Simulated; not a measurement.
# Ca2Ni2Ga4, r2SCAN: a self-consistent calculation at fixed positions

Program: an electronic-structure code (development build), plane waves with its own PAW datasets. The cell matches entry 8103269 of the Crystallography Open Database, at 0.982 times its volume per atom.

## Input

Lengths are in Å, energies in eV and positions fractional. Keys for the starting density, mixing and convergence are left out.

```yaml
crystal:
  lattice:
    - [4.033661, 0.0, 0.0]
    - [2.016831, -5.151124, 0.0]
    - [0.0, 0.0, -6.917801]
  atoms:
    - { symbol: Ca, position: [0.4421, 0.1158, 0.25] }
    - { symbol: Ca, position: [0.5579, 0.8842, 0.75] }
    - { symbol: Ni, position: [0.2814, 0.4372, 0.75] }
    - { symbol: Ni, position: [0.7186, 0.5628, 0.25] }
    - { symbol: Ga, position: [0.1608, 0.6784, 0.4432] }
    - { symbol: Ga, position: [0.8392, 0.3216, 0.9432] }
    - { symbol: Ga, position: [0.8392, 0.3216, 0.5568] }
    - { symbol: Ga, position: [0.1608, 0.6784, 0.0568] }
kpoints:
  mp_grid: { grid: [5, 4, 3], shift: [0.5, 0.0, 0.5] }
magnetization:
  spin_polarized: false
scf:
  occupations: { method: fermi_dirac, width: 0.014 }
  lower_state_search: "off"
hamiltonian:
  pseudopotentials: { kind: paw }
  xc: r2scan
basis:
  ecutwfc: 500
```

## Result

- Free energy: -30499.2393 eV per cell, -3812.4049 eV per atom (its zero depends on the PAW datasets)
- Energy extrapolated to zero smearing: -30499.2385 eV per cell
- Valence electrons: 108
- k-points at the start of the run: 22
- Spin: not polarised

Electrons near each atom are the smooth valence density's integral over a sphere (radii in Å: Ca 1.40, Ni 1.38, Ga 1.40). The spheres may overlap, only waves up to 11 Å⁻¹ are summed, and the values aren't ionic charges.

| Atom | Electrons |
|---|---|
| Ca 1 | 8.48 |
| Ca 2 | 8.48 |
| Ni 3 | 17.88 |
| Ni 4 | 17.88 |
| Ga 5 | 12.18 |
| Ga 6 | 12.18 |
| Ga 7 | 12.18 |
| Ga 8 | 12.18 |

Long-wave Fourier components of the smooth valence density, as its integral over the cell times exp(-iG·r), in electrons:

| h k l | d, Å | Re | Im |
|---|---|---|---|
| 0 1 0 | 5.151 | -38.0 | 0.00 |
| 0 1 1 | 4.131 | 15.8 | 0.00 |
| 0 1 -1 | 4.131 | -15.8 | 0.00 |
| 1 0 0 | 3.756 | 3.44 | 0.00 |
| 1 1 0 | 3.756 | 3.44 | 0.00 |
| 0 0 2 | 3.459 | -12.0 | 0.00 |
| 1 0 1 | 3.301 | 12.4 | 0.00 |
| 1 0 -1 | 3.301 | -12.4 | 0.00 |
| 1 1 1 | 3.301 | -12.4 | 0.00 |
| 1 1 -1 | 3.301 | 12.4 | 0.00 |
| 0 1 2 | 2.872 | 4.99 | 0.00 |
| 0 1 -2 | 2.872 | 4.99 | 0.00 |
| 1 2 0 | 2.615 | -23.6 | 0.00 |
| 1 -1 0 | 2.615 | -23.7 | 0.00 |

This state isn't known to be the ground state.
